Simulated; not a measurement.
# YTl, a composed functional: a self-consistent calculation at fixed positions

Program: an electronic-structure code (development build), plane waves with its own PAW datasets. The cell is a known structure type with other elements put in, at an estimated volume. It was generated, and needn't be a real material.

## Input

Lengths are in Å, energies in eV and positions fractional. Keys for the starting density, mixing and convergence are left out.

```yaml
crystal:
  lattice:
    - [3.89597, 0.0, 0.0]
    - [0.0, 3.89597, 0.0]
    - [0.0, 0.0, 3.89597]
  atoms:
    - { symbol: "Y", position: [0.0, 0.0, 0.0] }
    - { symbol: Tl, position: [0.5, 0.5, 0.5] }
kpoints:
  mp_grid: { grid: [5, 5, 5], shift: [0.5, 0.5, 0.5] }
magnetization:
  spin_polarized: false
scf:
  occupations: { method: fermi_dirac }
  lower_state_search: "off"
hamiltonian:
  pseudopotentials: { kind: paw }
  xc: { exchange: { rpbe: 0.61, rpw86: 0.39 }, correlation: lda }
basis:
  ecutwfc: 420
```

## Result

- Free energy: -15493.4688 eV per cell, -7746.7344 eV per atom (its zero depends on the PAW datasets)
- Energy extrapolated to zero smearing: -15493.4403 eV per cell
- Valence electrons: 24
- k-points at the start of the run: 10
- Spin: not polarised

Electrons near each atom are the smooth valence density's integral over a sphere (radii in Å: Y 1.40, Tl 1.40). The spheres may overlap, only waves up to 11 Å⁻¹ are summed, and the values aren't ionic charges.

| Atom | Electrons |
|---|---|
| Y 1 | 8.80 |
| Tl 2 | 11.40 |

Long-wave Fourier components of the smooth valence density, as its integral over the cell times exp(-iG·r), in electrons:

| h k l | d, Å | Re | Im |
|---|---|---|---|
| 0 0 1 | 3.896 | -2.08 | 0.00 |
| 0 1 0 | 3.896 | -2.08 | 0.00 |
| 1 0 0 | 3.896 | -2.08 | 0.00 |
| 0 1 1 | 2.755 | 10.9 | 0.00 |
| 0 1 -1 | 2.755 | 10.9 | 0.00 |
| 1 0 1 | 2.755 | 10.9 | 0.00 |
| 1 0 -1 | 2.755 | 10.9 | 0.00 |
| 1 1 0 | 2.755 | 10.9 | 0.00 |
| 1 -1 0 | 2.755 | 10.9 | 0.00 |
| 1 1 1 | 2.249 | -1.03 | 0.00 |
| 1 1 -1 | 2.249 | -1.03 | 0.00 |
| 1 -1 1 | 2.249 | -1.03 | 0.00 |
| 1 -1 -1 | 2.249 | -1.03 | 0.00 |
| 0 0 2 | 1.948 | 6.34 | 0.00 |

This state isn't known to be the ground state.
